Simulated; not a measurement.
# Gd2Hg2, r2SCAN +U: a self-consistent calculation at fixed positions

Program: an electronic-structure code (development build), plane waves with its own PAW datasets. The cell is a known structure type with other elements put in, at an estimated volume. It was generated, and needn't be a real material.

## Input

Lengths are in Å, energies in eV and positions fractional. Keys for the starting density, mixing and convergence are left out.

```yaml
crystal:
  lattice:
    - [2.981794, 2.981794, 5.963588]
    - [-2.981794, 2.981794, 0.0]
    - [2.981794, 2.981794, 0.0]
  atoms:
    - { symbol: Gd, position: [0.0, 0.0, 0.0], spin: 7.0 }
    - { symbol: Gd, position: [0.5, 0.5, 0.0], spin: -7.0 }
    - { symbol: Hg, position: [0.0, 0.5, 0.5] }
    - { symbol: Hg, position: [0.5, 0.0, 0.5] }
kpoints:
  mp_grid: { grid: [3, 4, 5], shift: [0.0, 0.5, 0.0] }
magnetization:
  spin_polarized: true
scf:
  occupations: { method: fermi_dirac }
hamiltonian:
  pseudopotentials: { kind: paw }
  xc: r2scan
  hubbard:
    projectors: all-electron-ortho-atomic
    sites: [{ species: Gd, l: f, u_eff: 3.75 }]
basis:
  ecutwfc: 500
```

## Result

- Free energy: -46349.0268 eV per cell, -11587.2567 eV per atom (its zero depends on the PAW datasets)
- Energy extrapolated to zero smearing: -46348.9733 eV per cell
- Valence electrons: 76
- k-points at the start of the run: 16
- Spin: collinear
- Total spin moment of the cell: about 0.0 μB

Electrons near each atom are the smooth valence density's integral over a sphere (radii in Å: Gd 1.40, Hg 1.40). The spheres may overlap, only waves up to 11 Å⁻¹ are summed, and the values aren't ionic charges. The spin moments are the program's own, from other spheres that don't overlap.

| Atom | Electrons | Spin moment, μB |
|---|---|---|
| Gd 1 | 15.70 | 7.33 |
| Gd 2 | 15.70 | -7.33 |
| Hg 3 | 18.84 | 0.06 |
| Hg 4 | 18.84 | -0.06 |

Long-wave Fourier components of the smooth valence density, as the integral over the cell of the density times exp(-iG·r), in electrons:

| h k l | d, Å | Re | Im |
|---|---|---|---|
| 0 0 1 | 3.443 | -4.67 | 0.00 |
| 1 1 0 | 3.443 | -4.70 | 0.00 |
| 1 -1 0 | 3.443 | -4.70 | 0.00 |
| 2 0 1 | 3.443 | -4.68 | 0.00 |
| 1 1 1 | 2.982 | 45.3 | 0.00 |
| 1 -1 1 | 2.982 | 45.3 | 0.00 |
| 2 0 0 | 2.982 | 45.3 | 0.00 |
| 3 1 1 | 2.108 | 30.8 | 0.00 |
| 3 -1 1 | 2.108 | 30.8 | 0.00 |
| 0 2 0 | 2.108 | 30.9 | 0.00 |
| 1 1 -1 | 2.108 | 30.8 | 0.00 |
| 1 -1 -1 | 2.108 | 30.8 | 0.00 |
| 2 0 2 | 2.108 | 30.9 | 0.00 |
| 0 2 1 | 1.798 | -1.92 | 0.00 |

This state isn't known to be the ground state.
